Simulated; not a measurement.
# La2Pb4, PBE with spin-orbit coupling: a self-consistent calculation at fixed positions

Program: an electronic-structure code (development build), plane waves with its own PAW datasets. The cell is a known structure type with other elements put in, at an estimated volume. It was generated, and needn't be a real material.

## Input

Lengths are in Å, energies in eV and positions fractional. Keys for the starting density, mixing and convergence are left out.

```yaml
crystal:
  lattice:
    - [0.0, 5.057634, 5.057634]
    - [5.057634, 0.0, 5.057634]
    - [5.057634, 5.057634, 0.0]
  atoms:
    - { symbol: La, position: [0.125, 0.125, 0.125] }
    - { symbol: La, position: [0.875, 0.875, 0.875] }
    - { symbol: Pb, position: [0.5, 0.5, 0.5] }
    - { symbol: Pb, position: [0.0, 0.5, 0.5] }
    - { symbol: Pb, position: [0.5, 0.5, 0.0] }
    - { symbol: Pb, position: [0.5, 0.0, 0.5] }
kpoints:
  mp_grid: { grid: [3, 3, 3], shift: [0.0, 0.0, 0.0] }
magnetization:
  noncollinear: true
  spin_orbit: true
scf:
  occupations: { method: gaussian, width: 0.0197 }
hamiltonian:
  pseudopotentials: { kind: paw_fr }
  xc: pbe
basis:
  ecutwfc: 420
```

## Result

- Free energy: -60291.6071 eV per cell, -10048.6012 eV per atom (its zero depends on the PAW datasets)
- Energy extrapolated to zero smearing: -60291.6058 eV per cell
- Valence electrons: 78
- k-points at the start of the run: 4
- Spin: spinor wavefunctions, with every site's spin moment under 0.01 μB

Electrons near each atom are the smooth valence density's integral over a sphere (radii in Å: La 1.40, Pb 1.40). The spheres may overlap, only waves up to 11 Å⁻¹ are summed, and the values aren't ionic charges.

| Atom | Electrons |
|---|---|
| La 1 | 8.04 |
| La 2 | 8.04 |
| Pb 3 | 11.95 |
| Pb 4 | 11.95 |
| Pb 5 | 11.95 |
| Pb 6 | 11.95 |

Long-wave Fourier components of the smooth valence density, as its integral over the cell times exp(-iG·r), in electrons:

| h k l | d, Å | Re | Im |
|---|---|---|---|
| 0 0 1 | 5.840 | -12.0 | 0.00 |
| 0 1 0 | 5.840 | -12.0 | 0.00 |
| 1 0 0 | 5.840 | -12.0 | 0.00 |
| 1 1 1 | 5.840 | 12.0 | 0.00 |
| 0 1 -1 | 3.576 | 9.99 | 0.00 |
| 1 0 -1 | 3.576 | 9.99 | 0.00 |
| 1 1 2 | 3.576 | -9.99 | 0.00 |
| 1 2 1 | 3.576 | -9.99 | 0.00 |
| 1 -1 0 | 3.576 | 9.99 | 0.00 |
| 2 1 1 | 3.576 | -9.99 | 0.00 |
| 0 1 2 | 3.050 | -21.0 | 0.00 |
| 0 2 1 | 3.050 | -21.0 | 0.00 |
| 1 0 2 | 3.050 | -21.0 | 0.00 |
| 1 1 -1 | 3.050 | 21.0 | 0.00 |

A later search on this cell and these settings reached a state 7.1 meV per atom lower, so the state above isn't the ground state.
